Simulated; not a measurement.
# SnAgF5Cl, r2SCAN: a self-consistent calculation at fixed positions

Program: an electronic-structure code (development build), plane waves with its own PAW datasets. The cell is a crystal's, with a point defect. It was generated, and needn't be a real material.

## Input

Lengths are in Å, energies in eV and positions fractional. Keys for the starting density, mixing and convergence are left out.

```yaml
crystal:
  lattice:
    - [2.832502, 4.829969, -0.098491]
    - [-2.908909, 4.874083, -0.028056]
    - [-0.035879, -3.298319, 4.901689]
  atoms:
    - { symbol: Sn, position: [0.988277, 0.009461, 0.01091] }
    - { symbol: Ag, position: [0.501206, 0.505538, 0.50217] }
    - { symbol: F, position: [0.415282, 0.803633, 0.237992] }
    - { symbol: Cl, position: [0.0089, 0.427655, 0.250115] }
    - { symbol: F, position: [0.828829, 0.016313, 0.261664] }
    - { symbol: F, position: [0.565142, 0.20186, 0.760001] }
    - { symbol: F, position: [0.968454, 0.573283, 0.746738] }
    - { symbol: F, position: [0.191955, 0.9669, 0.750398] }
kpoints:
  mp_grid: { grid: [4, 4, 4], shift: [0.0, 0.0, 0.0] }
magnetization:
  spin_polarized: false
scf:
  occupations: { method: fermi_dirac }
hamiltonian:
  pseudopotentials: { kind: paw }
  xc: r2scan
total_charge: 2
basis:
  ecutwfc: 500
```

## Result

- Free energy: -18776.1759 eV per cell, -2347.0220 eV per atom (its zero depends on the PAW datasets)
- Energy extrapolated to zero smearing: -18775.9898 eV per cell
- Valence electrons: 73
- k-points at the start of the run: 36
- Spin: not polarised

Electrons near each atom are the smooth valence density's integral over a sphere (radii in Å: Sn 1.40, Ag 1.40, F 0.96, Cl 1.28). The spheres may overlap, only waves up to 11 Å⁻¹ are summed, and the values aren't ionic charges.

| Atom | Electrons |
|---|---|
| Sn 1 | 12.16 |
| Ag 2 | 17.26 |
| F 3 | 6.52 |
| Cl 4 | 6.05 |
| F 5 | 6.55 |
| F 6 | 6.50 |
| F 7 | 6.50 |
| F 8 | 6.48 |

Long-wave Fourier components of the smooth valence density, as its integral over the cell times exp(-iG·r), in electrons:

| h k l | d, Å | Re | Im |
|---|---|---|---|
| 0 0 1 | 4.857 | -4.77 | 0.68 |
| 0 1 0 | 4.720 | 1.26 | 0.99 |
| 1 1 -1 | 4.639 | 0.47 | 2.93 |
| 1 0 0 | 4.601 | 0.11 | 0.73 |
| 1 0 -1 | 4.136 | 19.2 | 0.68 |
| 0 1 -1 | 4.093 | 19.3 | 1.48 |
| 1 1 0 | 3.989 | 22.5 | -0.71 |
| 0 1 1 | 2.951 | 24.6 | -3.79 |
| 1 1 -2 | 2.950 | 22.8 | 0.32 |
| 1 0 1 | 2.877 | 22.4 | 0.41 |
| 1 -1 0 | 2.870 | 8.25 | -1.05 |
| 1 2 -1 | 2.837 | 8.24 | -3.05 |
| 2 1 -1 | 2.798 | 3.41 | 2.55 |
| 1 0 -2 | 2.545 | -5.81 | 1.16 |

This state isn't known to be the ground state.
